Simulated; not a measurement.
# MoF4, PBE: a self-consistent calculation at fixed positions

Program: an electronic-structure code (development build), plane waves with its own PAW datasets. The system is an isolated atom, molecule or cluster in a periodic box.

## Input

Lengths are in Å, energies in eV and positions fractional. Keys for the starting density, mixing and convergence are left out.

```yaml
crystal:
  lattice:
    - [11.624229, 0.0, 0.0]
    - [0.0, 11.624229, 0.0]
    - [0.0, 0.0, 11.624229]
  atoms:
    - { symbol: Mo, position: [0.5, 0.5, 0.5], spin: 2 }
    - { symbol: F, position: [0.607805028, 0.607805028, 0.607805028] }
    - { symbol: F, position: [0.607805028, 0.392194972, 0.392194972] }
    - { symbol: F, position: [0.392194972, 0.607805028, 0.392194972] }
    - { symbol: F, position: [0.392194972, 0.392194972, 0.607805028] }
kpoints:
  mp_grid: { grid: [1, 1, 1], shift: [0.0, 0.0, 0.0] }
magnetization:
  spin_polarized: true
scf:
  occupations: { method: fermi_dirac }
hamiltonian:
  pseudopotentials: { kind: paw }
  xc: pbe
basis:
  ecutwfc: 420
```

## Result

- Free energy: -8185.6308 eV per cell, -1637.1262 eV per atom (its zero depends on the PAW datasets)
- Energy extrapolated to zero smearing: -8185.6278 eV per cell
- Valence electrons: 42
- k-points at the start of the run: 1
- Spin: collinear
- Total spin moment of the cell: about 2.0 μB

Electrons near each atom are the smooth valence density's integral over a sphere (radii in Å: Mo 1.40, F 0.96). The spheres may overlap, only waves up to 11 Å⁻¹ are summed, and the values aren't ionic charges. The spin moments are the program's own, from other spheres that don't overlap.

| Atom | Electrons | Spin moment, μB |
|---|---|---|
| Mo 1 | 11.87 | 1.30 |
| F 2 | 6.54 | 0.02 |
| F 3 | 6.54 | 0.02 |
| F 4 | 6.54 | 0.02 |
| F 5 | 6.54 | 0.02 |

Long-wave Fourier components of the smooth valence density, as its integral over the cell times exp(-iG·r), in electrons:

| h k l | d, Å | Re | Im |
|---|---|---|---|
| 0 0 1 | 11.624 | -34.6 | 0.00 |
| 0 1 0 | 11.624 | -34.6 | 0.00 |
| 1 0 0 | 11.624 | -34.6 | 0.00 |
| 0 1 1 | 8.220 | 28.8 | 0.00 |
| 0 1 -1 | 8.220 | 28.8 | 0.00 |
| 1 0 1 | 8.220 | 28.8 | 0.00 |
| 1 0 -1 | 8.220 | 28.8 | 0.00 |
| 1 1 0 | 8.220 | 28.8 | 0.00 |
| 1 -1 0 | 8.220 | 28.8 | 0.00 |
| 1 1 1 | 6.711 | -24.3 | -6.74 |
| 1 1 -1 | 6.711 | -24.3 | 6.74 |
| 1 -1 1 | 6.711 | -24.3 | 6.74 |
| 1 -1 -1 | 6.711 | -24.3 | -6.74 |
| 0 0 2 | 5.812 | 16.7 | 0.00 |

This state isn't known to be the ground state.
